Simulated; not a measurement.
# Cd2Cr2F12, a composed functional: a self-consistent calculation at fixed positions

Program: an electronic-structure code (development build), plane waves with its own PAW datasets. The cell is a slab in vacuum. It was generated, and needn't be a real material.

## Input

Lengths are in Å, energies in eV and positions fractional. Keys for the starting density, mixing and convergence are left out.

```yaml
crystal:
  lattice:
    - [5.166646, 0.0, 0.0]
    - [-2.603543, 4.973546, 0.0]
    - [0.0, 0.0, 25.05892718]
  atoms:
    - { symbol: Cd, position: [0.813662, 0.195906, 0.49233216] }
    - { symbol: Cd, position: [0.204107, 0.956243, 0.66079953] }
    - { symbol: Cr, position: [0.156221, 0.861402, 0.41482206] }
    - { symbol: Cr, position: [0.52126, 0.619748, 0.58621377] }
    - { symbol: F, position: [0.83893, 0.595687, 0.45128644] }
    - { symbol: F, position: [0.234935, 0.330389, 0.61474571] }
    - { symbol: F, position: [0.377108, 0.695462, 0.38797777] }
    - { symbol: F, position: [0.737382, 0.41462, 0.56424204] }
    - { symbol: F, position: [0.970515, 0.763688, 0.33920048] }
    - { symbol: F, position: [0.264932, 0.452356, 0.51023884] }
    - { symbol: F, position: [0.466261, 0.155486, 0.37007109] }
    - { symbol: F, position: [0.818815, 0.884396, 0.53385788] }
    - { symbol: F, position: [0.949708, 0.088365, 0.42044084] }
    - { symbol: F, position: [0.337756, 0.811229, 0.58428491] }
    - { symbol: F, position: [0.364882, 0.01217, 0.47264264] }
    - { symbol: F, position: [0.731673, 0.726196, 0.65020089] }
kpoints:
  mp_grid: { grid: [4, 4, 1], shift: [0.0, 0.5, 0.0] }
magnetization:
  spin_polarized: false
scf:
  occupations: { method: methfessel_paxton, width: 0.0967 }
  lower_state_search: "off"
hamiltonian:
  pseudopotentials: { kind: paw }
  xc:
    exchange: { pbe: { weight: 1.0, kappa: 1.178, mu: 0.2493 } }
    correlation: { pbe: { weight: 1.0, beta: 0.0404 } }
efield:
  axis: 3
  dipole_correction: true
  amplitude: 0.089
basis:
  ecutwfc: 420
```

## Result

- Free energy: -33159.2346 eV per cell, -2072.4522 eV per atom (its zero depends on the PAW datasets)
- Energy extrapolated to zero smearing: -33159.2240 eV per cell
- Valence electrons: 152
- k-points at the start of the run: 8
- Spin: not polarised

Electrons near each atom are the smooth valence density's integral over a sphere (radii in Å: Cd 1.40, Cr 1.40, F 0.96). The spheres may overlap, only waves up to 11 Å⁻¹ are summed, and the values aren't ionic charges.

| Atom | Electrons |
|---|---|
| Cd 1 | 18.77 |
| Cd 2 | 18.54 |
| Cr 3 | 14.06 |
| Cr 4 | 14.51 |
| F 5 | 6.64 |
| F 6 | 6.72 |
| F 7 | 6.54 |
| F 8 | 6.66 |
| F 9 | 6.48 |
| F 10 | 6.66 |
| F 11 | 6.52 |
| F 12 | 6.70 |
| F 13 | 6.66 |
| F 14 | 6.72 |
| F 15 | 6.73 |
| F 16 | 6.70 |

Long-wave Fourier components of the smooth valence density, as its integral over the cell times exp(-iG·r), in electrons:

| h k l | d, Å | Re | Im |
|---|---|---|---|
| 0 0 1 | 25.059 | -123 | 12.1 |
| 0 0 2 | 12.530 | 57.2 | -11.8 |
| 0 0 3 | 8.353 | 2.09 | -0.62 |
| 0 0 4 | 6.265 | -24.1 | 13.1 |
| 0 0 5 | 5.012 | 11.8 | -14.4 |
| 0 1 0 | 4.973 | 20.6 | 17.9 |
| 0 1 1 | 4.878 | -16.3 | -10.6 |
| 0 1 -1 | 4.878 | -9.58 | -7.39 |
| 0 1 2 | 4.623 | 1.59 | -0.50 |
| 0 1 -2 | 4.623 | -6.77 | -20.6 |
| 1 -1 0 | 4.593 | 2.30 | -15.1 |
| 1 0 0 | 4.577 | 4.88 | -9.99 |
| 1 -1 1 | 4.517 | -0.30 | 17.5 |
| 1 -1 -1 | 4.517 | 3.32 | -8.99 |

This state isn't known to be the ground state.
